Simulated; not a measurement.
# ClLuO4Bi2, a composed functional: a self-consistent calculation at fixed positions

Program: an electronic-structure code (development build), plane waves with its own PAW datasets. The cell matches entry 1526508 of the Crystallography Open Database, at 1.007 times its volume per atom.

## Input

Lengths are in Å, energies in eV and positions fractional. Keys for the starting density, mixing and convergence are left out.

```yaml
crystal:
  lattice:
    - [3.831987, 0.0, 0.0]
    - [0.0, 3.831987, 0.0]
    - [0.0, 0.0, 8.876355]
  atoms:
    - { symbol: Cl, position: [0.0, 0.0, 0.5] }
    - { symbol: Lu, position: [0.0, 0.0, 0.0] }
    - { symbol: O, position: [0.5, 0.0, 0.848] }
    - { symbol: O, position: [0.0, 0.5, 0.848] }
    - { symbol: O, position: [0.5, 0.0, 0.152] }
    - { symbol: O, position: [0.0, 0.5, 0.152] }
    - { symbol: Bi, position: [0.5, 0.5, 0.7193] }
    - { symbol: Bi, position: [0.5, 0.5, 0.2807] }
kpoints:
  mp_grid: { grid: [3, 3, 1], shift: [0, 0, 0] }
magnetization:
  spin_polarized: false
scf:
  occupations: { method: fermi_dirac, width: 0.087 }
hamiltonian:
  pseudopotentials: { kind: paw }
  xc:
    exchange: pbe
    correlation: pbe
    exx: { coeff: 0.192, omega: 0.192 }
basis:
  ecutwfc: 420
```

## Result

The hybrid ran on the mesh above. Its free energy and density were then corrected to a 5×5×2 mesh, by adding the change that a PBE run showed between the two meshes.

- Free energy: -42886.1074 eV per cell, -5360.7634 eV per atom (its zero depends on the PAW datasets)
- Valence electrons: 86
- k-points at the start of the run: 3
- Spin: not polarised

Electrons near each atom are the smooth valence density's integral over a sphere (radii in Å: Cl 1.28, Lu 1.40, O 0.95, Bi 1.40). The spheres may overlap, only waves up to 11 Å⁻¹ are summed, and the values aren't ionic charges.

| Atom | Electrons |
|---|---|
| Cl 1 | 6.23 |
| Lu 2 | 22.91 |
| O 3 | 5.74 |
| O 4 | 5.74 |
| O 5 | 5.74 |
| O 6 | 5.74 |
| Bi 7 | 12.72 |
| Bi 8 | 12.72 |

Long-wave Fourier components of the smooth valence density, as its integral over the cell times exp(-iG·r), in electrons:

| h k l | d, Å | Re | Im |
|---|---|---|---|
| 0 0 1 | 8.876 | 25.4 | 0.00 |
| 0 0 2 | 4.438 | -1.23 | 0.00 |
| 0 1 0 | 3.832 | 4.76 | 0.00 |
| 1 0 0 | 3.832 | 4.76 | 0.00 |
| 0 1 1 | 3.518 | 18.0 | 0.00 |
| 0 1 -1 | 3.518 | 18.0 | 0.00 |
| 1 0 1 | 3.518 | 18.0 | 0.00 |
| 1 0 -1 | 3.518 | 18.0 | 0.00 |
| 0 0 3 | 2.959 | 4.75 | 0.00 |
| 0 1 2 | 2.901 | 34.2 | 0.00 |
| 0 1 -2 | 2.901 | 34.2 | 0.00 |
| 1 0 2 | 2.901 | 34.2 | 0.00 |
| 1 0 -2 | 2.901 | 34.2 | 0.00 |
| 1 1 0 | 2.710 | 16.2 | 0.00 |

This state isn't known to be the ground state.
